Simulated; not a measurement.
# Ba2Sb4, LDA with spin-orbit coupling: a self-consistent calculation at fixed positions

Program: an electronic-structure code (development build), plane waves with its own PAW datasets. The cell is a known structure type with other elements put in, at an estimated volume, with no exact symmetry. It was generated, and needn't be a real material.

## Input

Lengths are in Å, energies in eV and positions fractional. Keys for the starting density, mixing and convergence are left out.

```yaml
crystal:
  lattice:
    - [5.19289616, -0.15478276, 0.00989986]
    - [-0.13026408, 4.43392926, 0.07335978]
    - [-1.8773629, 0.2120705, 9.51462402]
  atoms:
    - { symbol: Ba, position: [0.455751, 0.210931, 0.291193] }
    - { symbol: Ba, position: [0.551579, 0.789792, 0.714499] }
    - { symbol: Sb, position: [0.858021, 0.260625, 0.048646] }
    - { symbol: Sb, position: [0.156666, 0.757256, 0.9864] }
    - { symbol: Sb, position: [0.024894, 0.255427, 0.582997] }
    - { symbol: Sb, position: [0.94518, 0.763121, 0.405088] }
kpoints:
  mp_grid: { grid: [4, 4, 2], shift: [0.0, 0.5, 0.5] }
magnetization:
  noncollinear: true
  spin_orbit: true
scf:
  occupations: { method: fermi_dirac }
hamiltonian:
  pseudopotentials: { kind: paw_fr }
  xc: lda
basis:
  ecutwfc: 420
```

## Result

- Free energy: -36924.9021 eV per cell, -6154.1504 eV per atom (its zero depends on the PAW datasets)
- Energy extrapolated to zero smearing: -36924.8661 eV per cell
- Valence electrons: 80
- k-points at the start of the run: 16
- Spin: spinor wavefunctions, with every site's spin moment under 0.01 μB

Electrons near each atom are the smooth valence density's integral over a sphere (radii in Å: Ba 1.40, Sb 1.40). The spheres may overlap, only waves up to 11 Å⁻¹ are summed, and the values aren't ionic charges.

| Atom | Electrons |
|---|---|
| Ba 1 | 7.38 |
| Ba 2 | 7.33 |
| Sb 3 | 13.13 |
| Sb 4 | 13.12 |
| Sb 5 | 13.20 |
| Sb 6 | 13.20 |

Long-wave Fourier components of the smooth valence density, as the integral over the cell of the density times exp(-iG·r), in electrons:

| h k l | d, Å | Re | Im |
|---|---|---|---|
| 0 0 1 | 9.514 | -0.54 | -3.88 |
| 1 0 0 | 5.091 | 25.5 | 1.82 |
| 1 0 -1 | 4.893 | -6.19 | -0.74 |
| 0 0 2 | 4.757 | 20.7 | -3.59 |
| 0 1 0 | 4.426 | 3.19 | -0.07 |
| 1 0 1 | 4.171 | 0.31 | -4.48 |
| 0 1 1 | 4.065 | -3.69 | 0.73 |
| 0 1 -1 | 3.963 | 1.07 | 1.53 |
| 1 0 -2 | 3.862 | 25.7 | 1.24 |
| 1 -1 0 | 3.429 | -10.3 | 0.65 |
| 1 -1 -1 | 3.397 | -4.35 | -1.55 |
| 0 1 2 | 3.295 | -22.5 | 1.70 |
| 1 1 0 | 3.258 | 6.88 | -1.61 |
| 0 1 -2 | 3.188 | 18.8 | -1.30 |

This state isn't known to be the ground state.
